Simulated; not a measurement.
# Pb2V6, PBE: a self-consistent calculation at fixed positions

Program: an electronic-structure code (development build), plane waves with its own PAW datasets. The cell matches entry 1523836 of the Crystallography Open Database, at 1.016 times its volume per atom.

## Input

Lengths are in Å, energies in eV and positions fractional. Keys for the starting density, mixing and convergence are left out.

```yaml
crystal:
  lattice:
    - [4.963943, 0.0, 0.0]
    - [0.0, 4.963943, 0.0]
    - [0.0, 0.0, 4.963943]
  atoms:
    - { symbol: Pb, position: [0.0, 0.0, 0.0] }
    - { symbol: Pb, position: [0.5, 0.5, 0.5] }
    - { symbol: V, position: [0.25, 0.0, 0.5] }
    - { symbol: V, position: [0.5, 0.75, 0.0] }
    - { symbol: V, position: [0.75, 0.0, 0.5] }
    - { symbol: V, position: [0.5, 0.25, 0.0] }
    - { symbol: V, position: [0.0, 0.5, 0.75] }
    - { symbol: V, position: [0.0, 0.5, 0.25] }
kpoints:
  mp_grid: { grid: [4, 4, 4], shift: [0.5, 0.5, 0.5] }
magnetization:
  spin_polarized: false
scf:
  occupations: { method: cold, width: 0.0598 }
  lower_state_search: "off"
hamiltonian:
  pseudopotentials: { kind: paw }
  xc: pbe
basis:
  ecutwfc: 420
```

## Result

- Free energy: -41285.2250 eV per cell, -5160.6531 eV per atom (its zero depends on the PAW datasets)
- Energy extrapolated to zero smearing: -41285.2310 eV per cell
- Valence electrons: 106
- k-points at the start of the run: 4
- Spin: not polarised

Electrons near each atom are the smooth valence density's integral over a sphere (radii in Å: Pb 1.40, V 1.40). The spheres may overlap, only waves up to 11 Å⁻¹ are summed, and the values aren't ionic charges.

| Atom | Electrons |
|---|---|
| Pb 1 | 12.57 |
| Pb 2 | 12.57 |
| V 3 | 12.36 |
| V 4 | 12.36 |
| V 5 | 12.36 |
| V 6 | 12.36 |
| V 7 | 12.36 |
| V 8 | 12.36 |

Long-wave Fourier components of the smooth valence density, as its integral over the cell times exp(-iG·r), in electrons:

| h k l | d, Å | Re | Im |
|---|---|---|---|
| 0 1 1 | 3.510 | -1.24 | 0.00 |
| 0 1 -1 | 3.510 | -1.24 | 0.00 |
| 1 0 1 | 3.510 | -1.24 | 0.00 |
| 1 0 -1 | 3.510 | -1.24 | 0.00 |
| 1 1 0 | 3.510 | -1.24 | 0.00 |
| 1 -1 0 | 3.510 | -1.24 | 0.00 |
| 0 0 2 | 2.482 | 26.3 | 0.00 |
| 0 2 0 | 2.482 | 26.3 | 0.00 |
| 2 0 0 | 2.482 | 26.3 | 0.00 |
| 0 1 2 | 2.220 | 25.4 | 0.00 |
| 0 1 -2 | 2.220 | 25.4 | 0.00 |
| 0 2 1 | 2.220 | -25.4 | 0.00 |
| 0 2 -1 | 2.220 | -25.4 | 0.00 |
| 1 0 2 | 2.220 | -25.4 | 0.00 |

This state isn't known to be the ground state.
